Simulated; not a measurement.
# TbB2Pd2, RPBE: a self-consistent calculation at fixed positions

Program: an electronic-structure code (development build), plane waves with its own PAW datasets. The cell is a known structure type with other elements put in, at an estimated volume. It was generated, and needn't be a real material.

## Input

Lengths are in Å, energies in eV and positions fractional. Keys for the starting density, mixing and convergence are left out.

```yaml
crystal:
  lattice:
    - [0.0, 3.84839558, 0.0]
    - [3.84839558, 0.0, 0.0]
    - [1.92419729, 1.92419729, -4.59591837]
  atoms:
    - { symbol: Tb, position: [0.0, 0.0, 0.0], spin: 6, spin_axis: [0.36026, 0.36026, -0.86048] }
    - { symbol: B, position: [0.385, 0.385, 0.23] }
    - { symbol: B, position: [0.615, 0.615, 0.77] }
    - { symbol: Pd, position: [0.75, 0.25, 0.5], spin: -1, spin_axis: [0.36026, 0.36026, -0.86048] }
    - { symbol: Pd, position: [0.25, 0.75, 0.5], spin: 1, spin_axis: [0.36026, 0.36026, -0.86048] }
kpoints:
  mp_grid: { grid: [5, 5, 4], shift: [0.0, 0.0, 0.5] }
magnetization:
  noncollinear: true
  spin_orbit: false
scf:
  occupations: { method: fermi_dirac }
hamiltonian:
  pseudopotentials: { kind: paw }
  xc: rpbe
basis:
  ecutwfc: 420
```

## Result

- Free energy: -24231.7166 eV per cell, -4846.3433 eV per atom (its zero depends on the PAW datasets)
- Energy extrapolated to zero smearing: -24231.5917 eV per cell
- Valence electrons: 61
- k-points at the start of the run: 30
- Spin: spinor wavefunctions
- Total spin moment of the cell: about (2.2, 2.2, -5.2) μB

Electrons near each atom are the smooth valence density's integral over a sphere (radii in Å: Tb 1.40, B 1.15, Pd 1.40). The spheres may overlap, only waves up to 11 Å⁻¹ are summed, and the values aren't ionic charges. The spin moments are the program's own, under a smooth weight round each atom that overlaps its neighbours', so an atom can show some of a neighbour's spin and they needn't add up to the total.

| Atom | Electrons | Spin moment (x, y, z), μB |
|---|---|---|
| Tb 1 | 16.81 | 2.05, 2.05, -4.90 |
| B 2 | 2.69 | 0.00, 0.00, 0.00 |
| B 3 | 2.69 | 0.00, 0.00, 0.00 |
| Pd 4 | 17.64 | 0.01, 0.01, -0.03 |
| Pd 5 | 17.64 | 0.01, 0.01, -0.03 |

Long-wave Fourier components of the smooth valence density, as its integral over the cell times exp(-iG·r), in electrons:

| h k l | d, Å | Re | Im |
|---|---|---|---|
| 0 0 1 | 4.596 | -14.1 | 0.00 |
| 0 1 0 | 3.550 | 10.4 | 0.00 |
| 0 1 1 | 3.550 | 10.4 | 0.00 |
| 1 0 0 | 3.550 | 10.4 | 0.00 |
| 1 0 1 | 3.550 | 10.4 | 0.00 |
| 1 -1 0 | 2.721 | -8.53 | 0.00 |
| 1 1 1 | 2.721 | -8.53 | 0.00 |
| 0 1 2 | 2.397 | 10.3 | 0.00 |
| 0 1 -1 | 2.397 | 10.3 | 0.00 |
| 1 0 2 | 2.397 | 10.3 | 0.00 |
| 1 0 -1 | 2.397 | 10.3 | 0.00 |
| 1 1 2 | 2.342 | 27.6 | 0.00 |
| 1 -1 1 | 2.342 | 27.6 | 0.00 |
| 1 -1 -1 | 2.342 | 27.6 | 0.00 |

This state isn't known to be the ground state. An open f shell has many self-consistent states, and a run often ends in a higher one.
